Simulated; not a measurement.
# Hf6Si6Ni4, r2SCAN: a self-consistent calculation at fixed positions

Program: an electronic-structure code (development build), plane waves with its own PAW datasets. The cell is disordered. It was generated, and needn't be a real material.

## Input

Lengths are in Å, energies in eV and positions fractional. Keys for the starting density, mixing and convergence are left out.

```yaml
crystal:
  lattice:
    - [6.941547, -0.411521, 0.414303]
    - [-0.402624, 5.426326, 0.424812]
    - [-0.025769, -0.717965, 6.614207]
  atoms:
    - { symbol: Hf, position: [0.112447, 0.972567, 0.569005] }
    - { symbol: Hf, position: [0.686331, 0.656492, 0.635517] }
    - { symbol: Si, position: [0.612869, 0.93735, 0.9364] }
    - { symbol: Si, position: [0.722581, 0.308194, 0.084616] }
    - { symbol: Si, position: [0.322373, 0.84016, 0.836349] }
    - { symbol: Si, position: [0.832032, 0.161528, 0.751706] }
    - { symbol: Si, position: [0.253578, 0.716061, 0.248663] }
    - { symbol: Si, position: [0.252662, 0.283637, 0.275675] }
    - { symbol: Ni, position: [0.06455, 0.017699, 0.959237] }
    - { symbol: Ni, position: [0.904572, 0.506383, 0.32102] }
    - { symbol: Ni, position: [0.31154, 0.594756, 0.558023] }
    - { symbol: Ni, position: [0.537821, 0.539886, 0.279786] }
    - { symbol: Hf, position: [0.407775, 0.318399, 0.919449] }
    - { symbol: Hf, position: [0.521132, 0.158986, 0.514152] }
    - { symbol: Hf, position: [0.822982, 0.953497, 0.272342] }
    - { symbol: Hf, position: [0.039001, 0.514097, 0.926853] }
kpoints:
  mp_grid: { grid: [3, 4, 3], shift: [0.5, 0.0, 0.0] }
magnetization:
  spin_polarized: false
scf:
  occupations: { method: fermi_dirac, width: 0.0149 }
  lower_state_search: "off"
hamiltonian:
  pseudopotentials: { kind: paw }
  xc: r2scan
basis:
  ecutwfc: 500
```

## Result

- Free energy: -121613.6842 eV per cell, -7600.8553 eV per atom (its zero depends on the PAW datasets)
- Energy extrapolated to zero smearing: -121613.6800 eV per cell
- Valence electrons: 252
- k-points at the start of the run: 19
- Spin: not polarised

Electrons near each atom are the smooth valence density's integral over a sphere (radii in Å: Hf 1.40, Si 1.40, Ni 1.38). The spheres may overlap, only waves up to 11 Å⁻¹ are summed, and the values aren't ionic charges.

| Atom | Electrons |
|---|---|
| Hf 1 | 24.32 |
| Hf 2 | 24.15 |
| Si 3 | 4.16 |
| Si 4 | 4.21 |
| Si 5 | 4.20 |
| Si 6 | 3.93 |
| Si 7 | 3.61 |
| Si 8 | 3.74 |
| Ni 9 | 18.07 |
| Ni 10 | 17.86 |
| Ni 11 | 18.10 |
| Ni 12 | 18.25 |
| Hf 13 | 24.33 |
| Hf 14 | 24.20 |
| Hf 15 | 24.21 |
| Hf 16 | 24.24 |

Long-wave Fourier components of the smooth valence density, as the integral over the cell of the density times exp(-iG·r), in electrons:

| h k l | d, Å | Re | Im |
|---|---|---|---|
| 1 0 0 | 6.897 | 2.76 | 2.02 |
| 0 0 1 | 6.639 | -25.2 | 6.08 |
| 0 1 0 | 5.412 | -14.6 | 2.15 |
| 1 0 1 | 4.929 | 60.8 | -20.9 |
| 1 0 -1 | 4.649 | -4.27 | -9.61 |
| 1 -1 0 | 4.545 | 40.9 | -23.9 |
| 0 1 -1 | 4.241 | -15.0 | -23.7 |
| 0 1 1 | 4.150 | -10.9 | -23.3 |
| 1 1 0 | 4.019 | 8.39 | 23.2 |
| 1 -1 1 | 3.854 | 14.3 | 11.0 |
| 1 -1 -1 | 3.655 | -15.0 | 7.50 |
| 1 1 1 | 3.465 | -6.68 | 3.84 |
| 2 0 0 | 3.449 | 32.5 | -6.69 |
| 1 1 -1 | 3.411 | -22.0 | 18.1 |

This state isn't known to be the ground state. Spin polarisation was switched off, and a magnetic state may lie much lower.
